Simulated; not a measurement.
# Au2Sr2Sb, r2SCAN: a self-consistent calculation at fixed positions

Program: an electronic-structure code (development build), plane waves with its own PAW datasets. The cell is a crystal's, with a point defect. It was generated, and needn't be a real material.

## Input

Lengths are in Å, energies in eV and positions fractional. Keys for the starting density, mixing and convergence are left out.

```yaml
crystal:
  lattice:
    - [2.294439, 4.140341, -0.011699]
    - [-2.291852, 4.138848, 0.009469]
    - [-0.0394, -0.002397, 8.610981]
  atoms:
    - { symbol: Au, position: [0.96524, 0.062051, 0.966084] }
    - { symbol: Au, position: [0.059053, 0.927012, 0.47032] }
    - { symbol: Sr, position: [0.321837, 0.376771, 0.258755] }
    - { symbol: Sr, position: [0.729192, 0.667354, 0.771107] }
    - { symbol: Sb, position: [0.392186, 0.36666, 0.758556] }
kpoints:
  mp_grid: { grid: [5, 5, 2], shift: [0.0, 0.5, 0.0] }
magnetization:
  spin_polarized: false
scf:
  occupations: { method: gaussian, width: 0.063 }
  lower_state_search: "off"
hamiltonian:
  pseudopotentials: { kind: paw }
  xc: r2scan
basis:
  ecutwfc: 500
```

## Result

- Free energy: -39936.4227 eV per cell, -7987.2845 eV per atom (its zero depends on the PAW datasets)
- Energy extrapolated to zero smearing: -39936.4194 eV per cell
- Valence electrons: 73
- k-points at the start of the run: 26
- Spin: not polarised

Electrons near each atom are the smooth valence density's integral over a sphere (radii in Å: Au 1.40, Sr 1.40, Sb 1.40). The spheres may overlap, only waves up to 11 Å⁻¹ are summed, and the values aren't ionic charges.

| Atom | Electrons |
|---|---|
| Au 1 | 17.80 |
| Au 2 | 17.78 |
| Sr 3 | 7.94 |
| Sr 4 | 8.37 |
| Sb 5 | 13.37 |

Long-wave Fourier components of the smooth valence density, as its integral over the cell times exp(-iG·r), in electrons:

| h k l | d, Å | Re | Im |
|---|---|---|---|
| 0 0 1 | 8.611 | 1.35 | 14.5 |
| 0 0 2 | 4.305 | 3.52 | 15.3 |
| 1 1 0 | 4.140 | 22.8 | 12.0 |
| 1 0 0 | 4.013 | 15.6 | -8.42 |
| 0 1 0 | 4.011 | 11.7 | -6.19 |
| 1 1 -1 | 3.732 | 0.12 | -1.73 |
| 1 1 1 | 3.730 | -1.54 | -5.76 |
| 1 0 -1 | 3.649 | 5.83 | 14.4 |
| 0 1 1 | 3.647 | 0.88 | -16.0 |
| 1 0 1 | 3.626 | -5.52 | 2.45 |
| 0 1 -1 | 3.625 | -1.32 | -5.16 |
| 1 1 -2 | 2.985 | 26.1 | -19.2 |
| 1 1 2 | 2.983 | 25.5 | -3.26 |
| 1 0 -2 | 2.948 | 29.1 | -4.00 |

This state isn't known to be the ground state.
